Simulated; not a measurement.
# Cs2Cr2Cl6, r2SCAN: a self-consistent calculation at fixed positions

Program: an electronic-structure code (development build), plane waves with its own PAW datasets. The cell is a known structure type with other elements put in, at an estimated volume. It was generated, and needn't be a real material.

## Input

Lengths are in Å, energies in eV and positions fractional. Keys for the starting density, mixing and convergence are left out.

```yaml
crystal:
  lattice:
    - [3.54429907, 6.1389048, 0.0]
    - [-3.54429907, 6.1389048, 0.0]
    - [0.0, 0.0, 5.88368148]
  atoms:
    - { symbol: Cs, position: [0.3333, 0.3334, 0.75] }
    - { symbol: Cs, position: [0.6666, 0.6667, 0.25] }
    - { symbol: Cr, position: [0.0, 0.0, 0.0] }
    - { symbol: Cr, position: [0.0, 0.0, 0.5] }
    - { symbol: Cl, position: [0.15432, 0.15432, 0.25] }
    - { symbol: Cl, position: [0.84568, 0.30864, 0.75] }
    - { symbol: Cl, position: [0.69136, 0.15432, 0.25] }
    - { symbol: Cl, position: [0.84568, 0.84568, 0.75] }
    - { symbol: Cl, position: [0.15432, 0.69136, 0.25] }
    - { symbol: Cl, position: [0.30864, 0.84568, 0.75] }
kpoints:
  mp_grid: { grid: [3, 3, 3], shift: [0.0, 0.0, 0.0] }
magnetization:
  spin_polarized: false
scf:
  occupations: { method: fermi_dirac }
  lower_state_search: "off"
hamiltonian:
  pseudopotentials: { kind: paw }
  xc: r2scan
basis:
  ecutwfc: 500
```

## Result

- Free energy: -24652.2783 eV per cell, -2465.2278 eV per atom (its zero depends on the PAW datasets)
- Energy extrapolated to zero smearing: -24652.0658 eV per cell
- Valence electrons: 88
- k-points at the start of the run: 8
- Spin: not polarised

Electrons near each atom are the smooth valence density's integral over a sphere (radii in Å: Cs 1.40, Cr 1.40, Cl 1.28). The spheres may overlap, only waves up to 11 Å⁻¹ are summed, and the values aren't ionic charges.

| Atom | Electrons |
|---|---|
| Cs 1 | 6.69 |
| Cs 2 | 6.69 |
| Cr 3 | 13.39 |
| Cr 4 | 13.39 |
| Cl 5 | 6.30 |
| Cl 6 | 6.30 |
| Cl 7 | 6.30 |
| Cl 8 | 6.30 |
| Cl 9 | 6.30 |
| Cl 10 | 6.30 |

Long-wave Fourier components of the smooth valence density, as its integral over the cell times exp(-iG·r), in electrons:

| h k l | d, Å | Re | Im |
|---|---|---|---|
| 0 1 0 | 6.139 | 27.5 | 0.00 |
| 1 0 0 | 6.139 | 27.5 | 0.00 |
| 1 1 0 | 6.139 | 27.5 | 0.00 |
| 0 1 1 | 4.248 | 1.46 | 0.00 |
| 0 1 -1 | 4.248 | -1.46 | 0.00 |
| 1 0 1 | 4.248 | 1.46 | 0.00 |
| 1 0 -1 | 4.248 | -1.46 | 0.00 |
| 1 1 1 | 4.248 | -1.47 | 0.00 |
| 1 1 -1 | 4.248 | 1.47 | 0.00 |
| 1 -1 0 | 3.544 | 20.3 | 0.00 |
| 1 2 0 | 3.544 | 20.3 | 0.00 |
| 2 1 0 | 3.544 | 20.3 | 0.00 |
| 0 2 0 | 3.070 | 5.26 | 0.00 |
| 2 0 0 | 3.070 | 5.26 | 0.00 |

This state isn't known to be the ground state.
